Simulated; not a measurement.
# In2Br6, BLYP: a self-consistent calculation at fixed positions

Program: an electronic-structure code (development build), plane waves with its own PAW datasets. The cell is a known structure type with other elements put in, at an estimated volume. It was generated, and needn't be a real material.

## Input

Lengths are in Å, energies in eV and positions fractional. Keys for the starting density, mixing and convergence are left out.

```yaml
crystal:
  lattice:
    - [6.925826, 0.0, 0.0]
    - [-3.462913, 5.997945, 0.0]
    - [-3.462913, 1.999315, 6.134969]
  atoms:
    - { symbol: In, position: [0.0, 0.0, 0.0] }
    - { symbol: In, position: [0.5, 0.5, 0.5] }
    - { symbol: Br, position: [0.8584, 0.75, 0.75] }
    - { symbol: Br, position: [0.25, 0.3584, 0.75] }
    - { symbol: Br, position: [0.6416, 0.1416, 0.75] }
    - { symbol: Br, position: [0.1416, 0.25, 0.25] }
    - { symbol: Br, position: [0.75, 0.6416, 0.25] }
    - { symbol: Br, position: [0.3584, 0.8584, 0.25] }
kpoints:
  mp_grid: { grid: [3, 3, 3], shift: [0.0, 0.0, 0.5] }
magnetization:
  spin_polarized: false
scf:
  occupations: { method: fermi_dirac }
  lower_state_search: "off"
hamiltonian:
  pseudopotentials: { kind: paw }
  xc: blyp
basis:
  ecutwfc: 420
```

## Result

- Free energy: -28001.1074 eV per cell, -3500.1384 eV per atom (its zero depends on the PAW datasets)
- Energy extrapolated to zero smearing: -28001.1071 eV per cell
- Valence electrons: 68
- k-points at the start of the run: 6
- Spin: not polarised

Electrons near each atom are the smooth valence density's integral over a sphere (radii in Å: In 1.40, Br 1.40). The spheres may overlap, only waves up to 11 Å⁻¹ are summed, and the values aren't ionic charges.

| Atom | Electrons |
|---|---|
| In 1 | 11.42 |
| In 2 | 11.42 |
| Br 3 | 6.12 |
| Br 4 | 6.12 |
| Br 5 | 6.12 |
| Br 6 | 6.12 |
| Br 7 | 6.12 |
| Br 8 | 6.12 |

Long-wave Fourier components of the smooth valence density, as the integral over the cell of the density times exp(-iG·r), in electrons:

| h k l | d, Å | Re | Im |
|---|---|---|---|
| 0 1 1 | 5.025 | 25.8 | 0.00 |
| 1 0 -1 | 5.025 | 25.8 | 0.00 |
| 1 -1 0 | 5.025 | 25.8 | 0.00 |
| 0 1 -1 | 3.651 | 12.8 | 0.00 |
| 1 0 1 | 3.651 | 12.8 | 0.00 |
| 1 -1 -2 | 3.651 | 12.8 | 0.00 |
| 1 1 0 | 3.463 | 7.01 | 0.00 |
| 1 -2 -1 | 3.463 | 7.01 | 0.00 |
| 2 -1 -1 | 3.463 | 7.01 | 0.00 |
| 0 0 2 | 3.067 | -2.61 | 0.00 |
| 1 1 1 | 3.016 | -12.9 | 0.00 |
| 1 1 -1 | 3.016 | 12.9 | 0.00 |
| 1 -2 0 | 3.016 | -12.9 | 0.00 |
| 1 -2 -2 | 3.016 | 12.9 | 0.00 |

This state isn't known to be the ground state.
